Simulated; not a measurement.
# FeI2, PBE: a self-consistent calculation at fixed positions

Program: an electronic-structure code (development build), plane waves with its own PAW datasets. The cell is strained, with displaced atoms. It was generated, and needn't be a real material.

## Input

Lengths are in Å, energies in eV and positions fractional. Keys for the starting density, mixing and convergence are left out.

```yaml
crystal:
  lattice:
    - [1.980709, 3.51424, 0.145383]
    - [-2.086504, 3.575321, 0.176676]
    - [-0.052285, 0.310668, 6.913751]
  atoms:
    - { symbol: Fe, position: [0.009848, 0.046982, 0.036317] }
    - { symbol: I, position: [0.390728, 0.279902, 0.269945] }
    - { symbol: I, position: [0.615364, 0.66611, 0.757119] }
kpoints:
  mp_grid: { grid: [5, 5, 3], shift: [0.5, 0.5, 0.0] }
magnetization:
  spin_polarized: false
scf:
  occupations: { method: fermi_dirac }
  lower_state_search: "off"
hamiltonian:
  pseudopotentials: { kind: paw }
  xc: pbe
basis:
  ecutwfc: 420
```

## Result

- Free energy: -19504.8997 eV per cell, -6501.6332 eV per atom (its zero depends on the PAW datasets)
- Energy extrapolated to zero smearing: -19504.7991 eV per cell
- Valence electrons: 50
- k-points at the start of the run: 38
- Spin: not polarised

Electrons near each atom are the smooth valence density's integral over a sphere (radii in Å: Fe 1.40, I 1.40). The spheres may overlap, only waves up to 11 Å⁻¹ are summed, and the values aren't ionic charges.

| Atom | Electrons |
|---|---|
| Fe 1 | 15.09 |
| I 2 | 15.03 |
| I 3 | 15.02 |

Long-wave Fourier components of the smooth valence density, as its integral over the cell times exp(-iG·r), in electrons:

| h k l | d, Å | Re | Im |
|---|---|---|---|
| 0 0 1 | 6.892 | 13.2 | -3.20 |
| 0 1 0 | 3.569 | 3.90 | -4.96 |
| 1 1 0 | 3.533 | 3.87 | -5.49 |
| 1 0 0 | 3.481 | -5.01 | -0.42 |
| 0 0 2 | 3.446 | -11.2 | -1.64 |
| 1 1 1 | 3.265 | 30.4 | -5.29 |
| 0 1 1 | 3.246 | -9.53 | -7.70 |
| 1 0 1 | 3.149 | -1.71 | -2.02 |
| 0 1 -1 | 3.098 | 30.6 | 4.17 |
| 1 0 -1 | 3.067 | 25.2 | 2.86 |
| 1 1 -1 | 3.035 | -6.96 | -5.92 |
| 1 1 2 | 2.586 | 11.8 | -7.72 |
| 0 1 2 | 2.553 | 14.8 | -7.08 |
| 1 0 2 | 2.490 | 22.2 | -7.62 |

This state isn't known to be the ground state.
